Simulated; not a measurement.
# Ca4Sr4Ge3Ga, PBE: a self-consistent calculation at fixed positions

Program: an electronic-structure code (development build), plane waves with its own PAW datasets. The cell is a crystal's, with a point defect. It was generated, and needn't be a real material.

## Input

Lengths are in Å, energies in eV and positions fractional. Keys for the starting density, mixing and convergence are left out.

```yaml
crystal:
  lattice:
    - [7.911626, 0.12606, -0.109766]
    - [0.076793, 5.007227, 0.047483]
    - [-0.124088, 0.088116, 8.963969]
  atoms:
    - { symbol: Ca, position: [0.203907, 0.306926, 0.067816] }
    - { symbol: Ca, position: [0.330238, 0.781394, 0.598422] }
    - { symbol: Ca, position: [0.621873, 0.230944, 0.394458] }
    - { symbol: Ca, position: [0.82403, 0.702666, 0.97193] }
    - { symbol: Sr, position: [0.017522, 0.221108, 0.672797] }
    - { symbol: Sr, position: [0.450313, 0.766661, 0.181854] }
    - { symbol: Sr, position: [0.472038, 0.300957, 0.831936] }
    - { symbol: Sr, position: [0.967561, 0.841224, 0.334063] }
    - { symbol: Ge, position: [0.2776, 0.175744, 0.413962] }
    - { symbol: Ge, position: [0.229208, 0.78963, 0.905514] }
    - { symbol: Ge, position: [0.753253, 0.159219, 0.136181] }
    - { symbol: Ga, position: [0.746056, 0.784112, 0.565496] }
kpoints:
  mp_grid: { grid: [3, 4, 2], shift: [0.5, 0.0, 0.5] }
magnetization:
  spin_polarized: false
scf:
  occupations: { method: fermi_dirac }
  lower_state_search: "off"
hamiltonian:
  pseudopotentials: { kind: paw }
  xc: pbe
basis:
  ecutwfc: 420
```

## Result

- Free energy: -38114.7008 eV per cell, -3176.2251 eV per atom (its zero depends on the PAW datasets)
- Energy extrapolated to zero smearing: -38114.6126 eV per cell
- Valence electrons: 135
- k-points at the start of the run: 12
- Spin: not polarised

Electrons near each atom are the smooth valence density's integral over a sphere (radii in Å: Ca 1.40, Sr 1.40, Ge 1.40, Ga 1.40). The spheres may overlap, only waves up to 11 Å⁻¹ are summed, and the values aren't ionic charges.

| Atom | Electrons |
|---|---|
| Ca 1 | 8.54 |
| Ca 2 | 8.58 |
| Ca 3 | 8.64 |
| Ca 4 | 8.45 |
| Sr 5 | 8.04 |
| Sr 6 | 8.12 |
| Sr 7 | 8.07 |
| Sr 8 | 8.17 |
| Ge 9 | 13.04 |
| Ge 10 | 13.03 |
| Ge 11 | 13.02 |
| Ga 12 | 11.95 |

Long-wave Fourier components of the smooth valence density, as its integral over the cell times exp(-iG·r), in electrons:

| h k l | d, Å | Re | Im |
|---|---|---|---|
| 0 0 1 | 8.960 | -0.98 | -7.26 |
| 1 0 0 | 7.906 | -4.51 | -6.16 |
| 1 0 -1 | 6.013 | -6.76 | -5.96 |
| 1 0 1 | 5.847 | 12.8 | 0.27 |
| 0 1 0 | 5.005 | 18.8 | 1.10 |
| 0 0 2 | 4.480 | 16.8 | -0.09 |
| 0 1 1 | 4.407 | -23.6 | -5.91 |
| 0 1 -1 | 4.333 | 4.82 | 11.0 |
| 1 1 0 | 4.290 | 0.45 | 5.83 |
| 1 -1 0 | 4.169 | 4.55 | -3.34 |
| 2 0 0 | 3.953 | -34.2 | 8.22 |
| 1 0 -2 | 3.946 | -17.7 | 1.23 |
| 1 1 1 | 3.873 | 21.7 | 5.70 |
| 1 1 -1 | 3.867 | 5.42 | 4.31 |

This state isn't known to be the ground state.
